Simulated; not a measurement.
# SrRh3Lu, RPBE: a self-consistent calculation at fixed positions

Program: an electronic-structure code (development build), plane waves with its own PAW datasets. The cell is a known structure type with other elements put in, at an estimated volume. It was generated, and needn't be a real material.

## Input

Lengths are in Å, energies in eV and positions fractional. Keys for the starting density, mixing and convergence are left out.

```yaml
crystal:
  lattice:
    - [0.0, 4.374038, 0.0]
    - [4.374038, 0.0, 0.0]
    - [2.187019, 2.187019, -5.889725]
  atoms:
    - { symbol: Sr, position: [0.0, 0.0, 0.0] }
    - { symbol: Rh, position: [0.6108, 0.6108, 0.7784] }
    - { symbol: Rh, position: [0.3892, 0.3892, 0.2216] }
    - { symbol: Rh, position: [0.75, 0.25, 0.5] }
    - { symbol: Lu, position: [0.25, 0.75, 0.5] }
kpoints:
  mp_grid: { grid: [5, 5, 3], shift: [0.5, 0.5, 0.5] }
magnetization:
  spin_polarized: false
scf:
  occupations: { method: fermi_dirac, width: 0.0708 }
  lower_state_search: "off"
hamiltonian:
  pseudopotentials: { kind: paw }
  xc: rpbe
basis:
  ecutwfc: 420
```

## Result

- Free energy: -37528.6487 eV per cell, -7505.7297 eV per atom (its zero depends on the PAW datasets)
- Energy extrapolated to zero smearing: -37528.5950 eV per cell
- Valence electrons: 86
- k-points at the start of the run: 24
- Spin: not polarised

Electrons near each atom are the smooth valence density's integral over a sphere (radii in Å: Sr 1.40, Rh 1.40, Lu 1.40). The spheres may overlap, only waves up to 11 Å⁻¹ are summed, and the values aren't ionic charges.

| Atom | Electrons |
|---|---|
| Sr 1 | 8.04 |
| Rh 2 | 16.24 |
| Rh 3 | 16.24 |
| Rh 4 | 16.09 |
| Lu 5 | 23.01 |

Long-wave Fourier components of the smooth valence density, as its integral over the cell times exp(-iG·r), in electrons:

| h k l | d, Å | Re | Im |
|---|---|---|---|
| 0 0 1 | 5.890 | -24.1 | 0.00 |
| 0 1 0 | 4.101 | -14.0 | 6.79 |
| 0 1 1 | 4.101 | -14.0 | -6.79 |
| 1 0 0 | 4.101 | -14.0 | -6.79 |
| 1 0 1 | 4.101 | -14.0 | 6.79 |
| 1 1 1 | 3.093 | -1.68 | 0.00 |
| 1 -1 0 | 3.093 | -1.68 | 0.00 |
| 0 0 2 | 2.945 | 12.3 | 0.00 |
| 0 1 2 | 2.922 | 14.9 | 6.48 |
| 0 1 -1 | 2.922 | 14.9 | -6.48 |
| 1 0 2 | 2.922 | 14.9 | -6.48 |
| 1 0 -1 | 2.922 | 14.9 | 6.48 |
| 1 1 0 | 2.738 | 33.6 | 0.00 |
| 1 1 2 | 2.738 | 33.6 | 0.00 |

This state isn't known to be the ground state.
